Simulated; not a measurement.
# MgB2Fe2, a composed functional: a self-consistent calculation at fixed positions

Program: an electronic-structure code (development build), plane waves with its own PAW datasets. The cell is a known structure type with other elements put in, at an estimated volume. It was generated, and needn't be a real material.

## Input

Lengths are in Å, energies in eV and positions fractional. Keys for the starting density, mixing and convergence are left out.

```yaml
crystal:
  lattice:
    - [2.966257, 0.0, 0.0]
    - [1.483128, -5.604734, 0.0]
    - [0.0, 0.0, -2.917547]
  atoms:
    - { symbol: Mg, position: [0.0, 0.0, 0.0] }
    - { symbol: B, position: [0.22, 0.56, 0.0] }
    - { symbol: B, position: [0.78, 0.44, 0.0] }
    - { symbol: Fe, position: [0.352, 0.296, 0.5] }
    - { symbol: Fe, position: [0.648, 0.704, 0.5] }
kpoints:
  mp_grid: { grid: [4, 2, 4], shift: [0, 0, 0] }
magnetization:
  spin_polarized: false
scf:
  occupations: { method: fermi_dirac, width: 0.0215 }
hamiltonian:
  pseudopotentials: { kind: paw }
  xc:
    exchange: pbe
    correlation: pbe
    exx: { coeff: 0.242, omega: 0.322 }
basis:
  ecutwfc: 420
```

## Result

The hybrid ran on the mesh above. Its free energy and density were then corrected to a 6×3×6 mesh, by adding the change that a PBE run showed between the two meshes.

- Free energy: -11191.9736 eV per cell, -2238.3947 eV per atom (its zero depends on the PAW datasets)
- Valence electrons: 48
- k-points at the start of the run: 18
- Spin: not polarised

Electrons near each atom are the smooth valence density's integral over a sphere (radii in Å: Mg 1.40, B 1.15, Fe 1.40). The spheres may overlap, only waves up to 11 Å⁻¹ are summed, and the values aren't ionic charges.

| Atom | Electrons |
|---|---|
| Mg 1 | 9.45 |
| B 2 | 3.55 |
| B 3 | 3.55 |
| Fe 4 | 16.29 |
| Fe 5 | 16.29 |

Long-wave Fourier components of the smooth valence density, as its integral over the cell times exp(-iG·r), in electrons:

| h k l | d, Å | Re | Im |
|---|---|---|---|
| 0 1 0 | 5.605 | -3.80 | 0.00 |
| 0 0 1 | 2.917 | -13.0 | 0.00 |
| 1 0 0 | 2.868 | -5.87 | 0.00 |
| 1 1 0 | 2.868 | -5.87 | 0.00 |
| 0 2 0 | 2.802 | -9.60 | 0.00 |
| 0 1 1 | 2.588 | 10.6 | 0.00 |
| 0 1 -1 | 2.588 | 10.6 | 0.00 |
| 1 2 0 | 2.323 | 23.3 | 0.00 |
| 1 -1 0 | 2.323 | 23.4 | 0.00 |
| 1 0 1 | 2.045 | 16.3 | 0.00 |
| 1 0 -1 | 2.045 | 16.3 | 0.00 |
| 1 1 1 | 2.045 | 16.3 | 0.00 |
| 1 1 -1 | 2.045 | 16.3 | 0.00 |
| 0 2 1 | 2.021 | 20.8 | 0.00 |

This state isn't known to be the ground state.
